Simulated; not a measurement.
# O2Cs2Cu2, r2SCAN: a self-consistent calculation at fixed positions

Program: an electronic-structure code (development build), plane waves with its own PAW datasets. The cell matches entry 1536681 of the Crystallography Open Database, at 0.990 times its volume per atom.

## Input

Lengths are in Å, energies in eV and positions fractional. Keys for the starting density, mixing and convergence are left out.

```yaml
crystal:
  lattice:
    - [-5.06951657, 0.0, 0.0]
    - [0.0, -5.10240962, 2.93994085]
    - [0.0, 5.10240962, 2.93994085]
  atoms:
    - { symbol: O, position: [0.75, 0.1337, 0.8679] }
    - { symbol: O, position: [0.25, 0.8679, 0.1337] }
    - { symbol: Cs, position: [0.75, 0.6725, 0.3275] }
    - { symbol: Cs, position: [0.25, 0.3275, 0.6725] }
    - { symbol: Cu, position: [0.0, 0.0062, 0.0062] }
    - { symbol: Cu, position: [0.5, 0.0062, 0.0062] }
kpoints:
  mp_grid: { grid: [4, 4, 4], shift: [0.0, 0.5, 0.5] }
magnetization:
  spin_polarized: false
scf:
  occupations: { method: cold, width: 0.0239 }
hamiltonian:
  pseudopotentials: { kind: paw }
  xc: r2scan
basis:
  ecutwfc: 500
```

## Result

- Free energy: -25772.5991 eV per cell, -4295.4332 eV per atom (its zero depends on the PAW datasets)
- Energy extrapolated to zero smearing: -25772.5991 eV per cell
- Valence electrons: 68
- k-points at the start of the run: 18
- Spin: not polarised

Electrons near each atom are the smooth valence density's integral over a sphere (radii in Å: O 0.95, Cs 1.40, Cu 1.40). The spheres may overlap, only waves up to 11 Å⁻¹ are summed, and the values aren't ionic charges.

| Atom | Electrons |
|---|---|
| O 1 | 5.65 |
| O 2 | 5.65 |
| Cs 3 | 6.71 |
| Cs 4 | 6.71 |
| Cu 5 | 19.10 |
| Cu 6 | 19.10 |

Long-wave Fourier components of the smooth valence density, as the integral over the cell of the density times exp(-iG·r), in electrons:

| h k l | d, Å | Re | Im |
|---|---|---|---|
| 0 1 -1 | 5.102 | 26.4 | 0.00 |
| 0 0 1 | 5.095 | 36.3 | -1.38 |
| 0 1 0 | 5.095 | 36.3 | -1.38 |
| 1 1 -1 | 3.596 | 16.8 | 0.00 |
| 1 -1 1 | 3.596 | -16.8 | 0.00 |
| 1 0 1 | 3.594 | -0.23 | 0.03 |
| 1 0 -1 | 3.594 | 0.23 | 0.03 |
| 1 1 0 | 3.594 | 0.23 | -0.03 |
| 1 -1 0 | 3.594 | -0.23 | -0.03 |
| 0 1 -2 | 2.944 | 27.3 | 1.09 |
| 0 2 -1 | 2.944 | 27.3 | -1.09 |
| 0 1 1 | 2.940 | 43.2 | -2.33 |
| 0 2 -2 | 2.551 | 17.6 | 0.00 |
| 0 0 2 | 2.547 | 23.6 | -2.07 |

This state isn't known to be the ground state.
